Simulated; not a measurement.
# As2Fe2Nd, a composed functional: a self-consistent calculation at fixed positions

Program: an electronic-structure code (development build), plane waves with its own PAW datasets. The cell is a known structure type with other elements put in, at an estimated volume. It was generated, and needn't be a real material.

## Input

Lengths are in Å, energies in eV and positions fractional. Keys for the starting density, mixing and convergence are left out.

```yaml
crystal:
  lattice:
    - [2.12617151, 3.68263383, 0.0]
    - [-2.12617151, 3.68263383, 0.0]
    - [0.0, 0.0, 7.00740991]
  atoms:
    - { symbol: As, position: [0.3333, 0.3334, 0.26] }
    - { symbol: As, position: [0.6667, 0.6666, 0.74] }
    - { symbol: Fe, position: [0.3333, 0.3334, 0.62] }
    - { symbol: Fe, position: [0.6667, 0.6666, 0.38] }
    - { symbol: Nd, position: [0.0, 0.0, 0.0] }
kpoints:
  mp_grid: { grid: [5, 5, 3], shift: [0.0, 0.0, 0.0] }
magnetization:
  spin_polarized: false
scf:
  occupations: { method: fermi_dirac }
  lower_state_search: standard
hamiltonian:
  pseudopotentials: { kind: paw }
  xc: { exchange: r2scan, correlation: pbe }
basis:
  ecutwfc: 500
```

## Result

- Free energy: -26040.0101 eV per cell, -5208.0020 eV per atom (its zero depends on the PAW datasets)
- Energy extrapolated to zero smearing: -26039.7385 eV per cell
- Valence electrons: 76
- k-points at the start of the run: 24
- Spin: not polarised

Electrons near each atom are the smooth valence density's integral over a sphere (radii in Å: As 1.40, Fe 1.40, Nd 1.40). The spheres may overlap, only waves up to 11 Å⁻¹ are summed, and the values aren't ionic charges.

| Atom | Electrons |
|---|---|
| As 1 | 14.22 |
| As 2 | 14.22 |
| Fe 3 | 15.35 |
| Fe 4 | 15.35 |
| Nd 5 | 11.45 |

Long-wave Fourier components of the smooth valence density, as its integral over the cell times exp(-iG·r), in electrons:

| h k l | d, Å | Re | Im |
|---|---|---|---|
| 0 0 1 | 7.007 | -11.7 | 0.00 |
| 0 1 0 | 3.683 | -15.9 | 0.00 |
| 1 0 0 | 3.683 | -15.9 | 0.00 |
| 1 1 0 | 3.683 | -15.9 | 0.00 |
| 0 0 2 | 3.504 | -12.7 | 0.00 |
| 0 1 1 | 3.260 | 12.3 | 0.00 |
| 0 1 -1 | 3.260 | 20.6 | 0.00 |
| 1 0 1 | 3.260 | 12.3 | 0.00 |
| 1 0 -1 | 3.260 | 20.6 | 0.00 |
| 1 1 1 | 3.260 | 20.6 | 0.00 |
| 1 1 -1 | 3.260 | 12.3 | 0.00 |
| 0 1 2 | 2.538 | -2.41 | 0.00 |
| 0 1 -2 | 2.538 | 29.2 | 0.00 |
| 1 0 2 | 2.538 | -2.43 | 0.00 |

This state isn't known to be the ground state.
